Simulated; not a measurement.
# SiK2F6, a composed functional: a self-consistent calculation at fixed positions

Program: an electronic-structure code (development build), plane waves with its own PAW datasets. The cell is strained, with displaced atoms. It was generated, and needn't be a real material.

## Input

Lengths are in Å, energies in eV and positions fractional. Keys for the starting density, mixing and convergence are left out.

```yaml
crystal:
  lattice:
    - [0.047693, 3.985294, 4.064268]
    - [3.943534, 0.033275, 4.078685]
    - [3.930998, 3.987176, 0.045811]
  atoms:
    - { symbol: Si, position: [0.033428, 0.985466, 0.982558] }
    - { symbol: K, position: [0.170575, 0.272546, 0.28056] }
    - { symbol: K, position: [0.751085, 0.754787, 0.738943] }
    - { symbol: F, position: [0.797321, 0.227033, 0.225326] }
    - { symbol: F, position: [0.19482, 0.795626, 0.226569] }
    - { symbol: F, position: [0.248885, 0.77084, 0.785733] }
    - { symbol: F, position: [0.75843, 0.227897, 0.815615] }
    - { symbol: F, position: [0.260295, 0.19441, 0.781907] }
    - { symbol: F, position: [0.819727, 0.771542, 0.194096] }
kpoints:
  mp_grid: { grid: [4, 4, 4], shift: [0.0, 0.5, 0.5] }
magnetization:
  spin_polarized: false
scf:
  occupations: { method: fermi_dirac }
  lower_state_search: "off"
hamiltonian:
  pseudopotentials: { kind: paw }
  xc: { exchange: { b88: 0.48, rpbe: 0.52 }, correlation: pbe }
basis:
  ecutwfc: 420
```

## Result

- Free energy: -8594.1338 eV per cell, -954.9038 eV per atom (its zero depends on the PAW datasets)
- Energy extrapolated to zero smearing: -8594.1338 eV per cell
- Valence electrons: 64
- k-points at the start of the run: 32
- Spin: not polarised

Electrons near each atom are the smooth valence density's integral over a sphere (radii in Å: Si 1.40, K 1.40, F 0.96). The spheres may overlap, only waves up to 11 Å⁻¹ are summed, and the values aren't ionic charges.

| Atom | Electrons |
|---|---|
| Si 1 | 7.39 |
| K 2 | 7.89 |
| K 3 | 7.86 |
| F 4 | 6.75 |
| F 5 | 6.85 |
| F 6 | 6.84 |
| F 7 | 6.76 |
| F 8 | 6.77 |
| F 9 | 6.81 |

Long-wave Fourier components of the smooth valence density, as its integral over the cell times exp(-iG·r), in electrons:

| h k l | d, Å | Re | Im |
|---|---|---|---|
| 1 1 1 | 4.640 | 8.58 | -0.90 |
| 0 1 0 | 4.588 | 8.66 | 0.30 |
| 0 0 1 | 4.570 | 9.54 | -0.08 |
| 1 0 0 | 4.566 | 11.8 | 0.00 |
| 1 1 0 | 4.048 | 2.93 | -1.35 |
| 1 0 1 | 3.969 | 2.74 | -6.95 |
| 0 1 1 | 3.913 | 1.94 | 2.14 |
| 2 1 1 | 2.845 | 0.41 | 1.93 |
| 1 2 1 | 2.835 | 1.01 | 0.11 |
| 0 1 -1 | 2.823 | 2.27 | -0.61 |
| 1 1 2 | 2.799 | 2.10 | 4.25 |
| 1 0 -1 | 2.792 | 0.30 | 9.49 |
| 1 -1 0 | 2.774 | -0.44 | -1.59 |
| 2 2 1 | 2.447 | 1.13 | 1.14 |

This state isn't known to be the ground state.
